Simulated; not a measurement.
# Eu2O4, a composed functional +U: a self-consistent calculation at fixed positions

Program: an electronic-structure code (development build), plane waves with its own PAW datasets. The cell is a known structure type with other elements put in, at an estimated volume. It was generated, and needn't be a real material.

## Input

Lengths are in Å, energies in eV and positions fractional. Keys for the starting density, mixing and convergence are left out.

```yaml
crystal:
  lattice:
    - [2.761355, 5.52271, 2.761355]
    - [2.761355, 0.0, 2.761355]
    - [-2.761355, 0.0, 2.761355]
  atoms:
    - { symbol: Eu, position: [0.0, 0.0, 0.0], spin: 7.0 }
    - { symbol: Eu, position: [0.5, 0.0, 0.5], spin: 7.0 }
    - { symbol: O, position: [0.25, 0.25, 0.0], spin: 0.0 }
    - { symbol: O, position: [0.75, 0.25, 0.5], spin: 0.0 }
    - { symbol: O, position: [0.25, 0.75, 0.5], spin: 0.0 }
    - { symbol: O, position: [0.75, 0.75, 0.0], spin: 0.0 }
kpoints:
  mp_grid: { grid: [3, 6, 5], shift: [0.5, 0.0, 0.0] }
magnetization:
  spin_polarized: true
scf:
  occupations: { method: cold, width: 0.0178 }
hamiltonian:
  pseudopotentials: { kind: paw }
  xc: { exchange: pbe, correlation: lda }
  hubbard:
    projectors: all-electron-ortho-atomic
    sites: [{ species: Eu, l: f, u_eff: 6.67 }]
basis:
  ecutwfc: 420
```

## Result

- Free energy: -19981.1756 eV per cell, -3330.1959 eV per atom (its zero depends on the PAW datasets)
- Energy extrapolated to zero smearing: -19981.1757 eV per cell
- Valence electrons: 58
- k-points at the start of the run: 46 (the crystal's symmetry wasn't imposed)
- Spin: collinear
- Total spin moment of the cell: about 10.0 μB

Electrons near each atom are the smooth valence density's integral over a sphere (radii in Å: Eu 1.40, O 0.95). The spheres may overlap, only waves up to 11 Å⁻¹ are summed, and the values aren't ionic charges. The spin moments are the program's own, from other spheres that don't overlap.

| Atom | Electrons | Spin moment, μB |
|---|---|---|
| Eu 1 | 14.70 | 5.89 |
| Eu 2 | 14.70 | 5.89 |
| O 3 | 5.62 | -0.52 |
| O 4 | 5.62 | -0.52 |
| O 5 | 5.62 | -0.52 |
| O 6 | 5.62 | -0.52 |

Long-wave Fourier components of the smooth valence density, as its integral over the cell times exp(-iG·r), in electrons:

| h k l | d, Å | Re | Im |
|---|---|---|---|
| 0 1 0 | 3.188 | 20.2 | 0.00 |
| 1 0 1 | 3.188 | 20.2 | 0.00 |
| 1 0 -1 | 3.188 | 20.2 | 0.00 |
| 2 1 0 | 3.188 | 20.2 | 0.00 |
| 1 1 1 | 2.761 | 0.53 | 0.00 |
| 1 1 -1 | 2.761 | 0.53 | 0.00 |
| 2 0 0 | 2.761 | 0.54 | 0.00 |
| 0 0 2 | 1.953 | 22.9 | 0.00 |
| 1 -1 1 | 1.953 | 22.9 | 0.00 |
| 1 -1 -1 | 1.953 | 22.9 | 0.00 |
| 2 2 0 | 1.953 | 22.9 | 0.00 |
| 3 1 1 | 1.953 | 22.9 | 0.00 |
| 3 1 -1 | 1.953 | 22.9 | 0.00 |
| 0 1 2 | 1.665 | 8.19 | 0.00 |

This state isn't known to be the ground state.
